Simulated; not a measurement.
# Si2Rb2Ta2, r2SCAN: a self-consistent calculation at fixed positions

Program: an electronic-structure code (development build), plane waves with its own PAW datasets. The cell is a known structure type with other elements put in, at an estimated volume. It was generated, and needn't be a real material.

## Input

Lengths are in Å, energies in eV and positions fractional. Keys for the starting density, mixing and convergence are left out.

```yaml
crystal:
  lattice:
    - [3.924327, 0.0, 0.0]
    - [0.0, 3.924327, 0.0]
    - [0.0, 0.0, 8.812071]
  atoms:
    - { symbol: Si, position: [0.0, 0.0, 0.0] }
    - { symbol: Si, position: [0.5, 0.5, 0.0] }
    - { symbol: Rb, position: [0.5, 0.0, 0.609] }
    - { symbol: Rb, position: [0.0, 0.5, 0.391] }
    - { symbol: Ta, position: [0.5, 0.0, 0.256] }
    - { symbol: Ta, position: [0.0, 0.5, 0.744] }
kpoints:
  mp_grid: { grid: [5, 5, 2], shift: [0.0, 0.0, 0.0] }
magnetization:
  spin_polarized: false
scf:
  occupations: { method: fermi_dirac }
  lower_state_search: "off"
hamiltonian:
  pseudopotentials: { kind: paw }
  xc: r2scan
basis:
  ecutwfc: 500
```

## Result

- Free energy: -27710.5241 eV per cell, -4618.4207 eV per atom (its zero depends on the PAW datasets)
- Energy extrapolated to zero smearing: -27710.4203 eV per cell
- Valence electrons: 52
- k-points at the start of the run: 12
- Spin: not polarised

Electrons near each atom are the smooth valence density's integral over a sphere (radii in Å: Si 1.40, Rb 1.40, Ta 1.40). The spheres may overlap, only waves up to 11 Å⁻¹ are summed, and the values aren't ionic charges.

| Atom | Electrons |
|---|---|
| Si 1 | 3.05 |
| Si 2 | 3.05 |
| Rb 3 | 7.73 |
| Rb 4 | 7.73 |
| Ta 5 | 10.99 |
| Ta 6 | 10.99 |

Long-wave Fourier components of the smooth valence density, as its integral over the cell times exp(-iG·r), in electrons:

| h k l | d, Å | Re | Im |
|---|---|---|---|
| 0 0 1 | 8.812 | -6.39 | 0.00 |
| 0 0 2 | 4.406 | -11.7 | 0.00 |
| 0 1 1 | 3.585 | 0.00 | -9.35 |
| 0 1 -1 | 3.585 | 0.00 | 9.35 |
| 1 0 1 | 3.585 | 0.00 | 9.35 |
| 1 0 -1 | 3.585 | 0.00 | -9.35 |
| 0 0 3 | 2.937 | 6.83 | 0.00 |
| 0 1 2 | 2.930 | 0.00 | -6.93 |
| 0 1 -2 | 2.930 | 0.00 | 6.93 |
| 1 0 2 | 2.930 | 0.00 | 6.93 |
| 1 0 -2 | 2.930 | 0.00 | -6.93 |
| 1 1 0 | 2.775 | -17.5 | 0.00 |
| 1 -1 0 | 2.775 | -17.5 | 0.00 |
| 1 1 1 | 2.647 | 6.88 | 0.00 |

This state isn't known to be the ground state.
